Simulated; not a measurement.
# Gd4In2Au4, r2SCAN: a self-consistent calculation at fixed positions

Program: an electronic-structure code (development build), plane waves with its own PAW datasets. The cell is a known structure type with other elements put in, then strained and with its atoms displaced. It was generated, and needn't be a real material.

## Input

Lengths are in Å, energies in eV and positions fractional. Keys for the starting density, mixing and convergence are left out.

```yaml
crystal:
  lattice:
    - [7.639465, -0.037303, 0.074833]
    - [-0.037303, 7.532436, -0.110877]
    - [0.043125, -0.063897, 4.393721]
  atoms:
    - { symbol: Gd, position: [0.20408, 0.669168, 0.489392] }
    - { symbol: Gd, position: [0.315523, 0.157101, 0.514217] }
    - { symbol: Gd, position: [0.82262, 0.337487, 0.484397] }
    - { symbol: Gd, position: [0.663129, 0.813159, 0.520452] }
    - { symbol: In, position: [0.991599, 0.982323, 0.045495] }
    - { symbol: In, position: [0.512918, 0.472529, 0.042027] }
    - { symbol: Au, position: [0.360272, 0.907516, 0.973178] }
    - { symbol: Au, position: [0.117477, 0.341492, 0.034905] }
    - { symbol: Au, position: [0.60737, 0.132181, 0.994852] }
    - { symbol: Au, position: [0.895668, 0.619756, 0.978725] }
kpoints:
  mp_grid: { grid: [3, 3, 4], shift: [0.0, 0.0, 0.0] }
magnetization:
  spin_polarized: false
scf:
  occupations: { method: fermi_dirac }
  lower_state_search: standard
hamiltonian:
  pseudopotentials: { kind: paw }
  xc: r2scan
basis:
  ecutwfc: 500
```

## Result

- Free energy: -101238.3700 eV per cell, -10123.8370 eV per atom (its zero depends on the PAW datasets)
- Energy extrapolated to zero smearing: -101238.1241 eV per cell
- Valence electrons: 174
- k-points at the start of the run: 19
- Spin: not polarised

Electrons near each atom are the smooth valence density's integral over a sphere (radii in Å: Gd 1.40, In 1.40, Au 1.40). The spheres may overlap, only waves up to 11 Å⁻¹ are summed, and the values aren't ionic charges.

| Atom | Electrons |
|---|---|
| Gd 1 | 15.79 |
| Gd 2 | 15.87 |
| Gd 3 | 15.81 |
| Gd 4 | 15.77 |
| In 5 | 11.46 |
| In 6 | 11.49 |
| Au 7 | 18.07 |
| Au 8 | 17.96 |
| Au 9 | 18.04 |
| Au 10 | 17.94 |

Long-wave Fourier components of the smooth valence density, as its integral over the cell times exp(-iG·r), in electrons:

| h k l | d, Å | Re | Im |
|---|---|---|---|
| 1 0 0 | 7.638 | -1.16 | -4.06 |
| 0 1 0 | 7.530 | 3.08 | -5.00 |
| 1 -1 0 | 5.388 | -22.7 | -9.23 |
| 1 1 0 | 5.337 | -24.2 | -6.39 |
| 0 0 1 | 4.392 | 24.7 | -2.88 |
| 0 1 -1 | 3.843 | 10.2 | -11.3 |
| 1 0 1 | 3.840 | 2.35 | -4.74 |
| 2 0 0 | 3.819 | -8.99 | 0.38 |
| 1 0 -1 | 3.776 | 5.11 | 5.05 |
| 0 2 0 | 3.765 | -8.98 | 0.70 |
| 0 1 1 | 3.746 | -1.49 | -1.93 |
| 1 -1 1 | 3.463 | 4.87 | -14.1 |
| 2 -1 0 | 3.419 | 5.12 | 4.68 |
| 1 1 -1 | 3.403 | -4.32 | 12.9 |

This state isn't known to be the ground state.
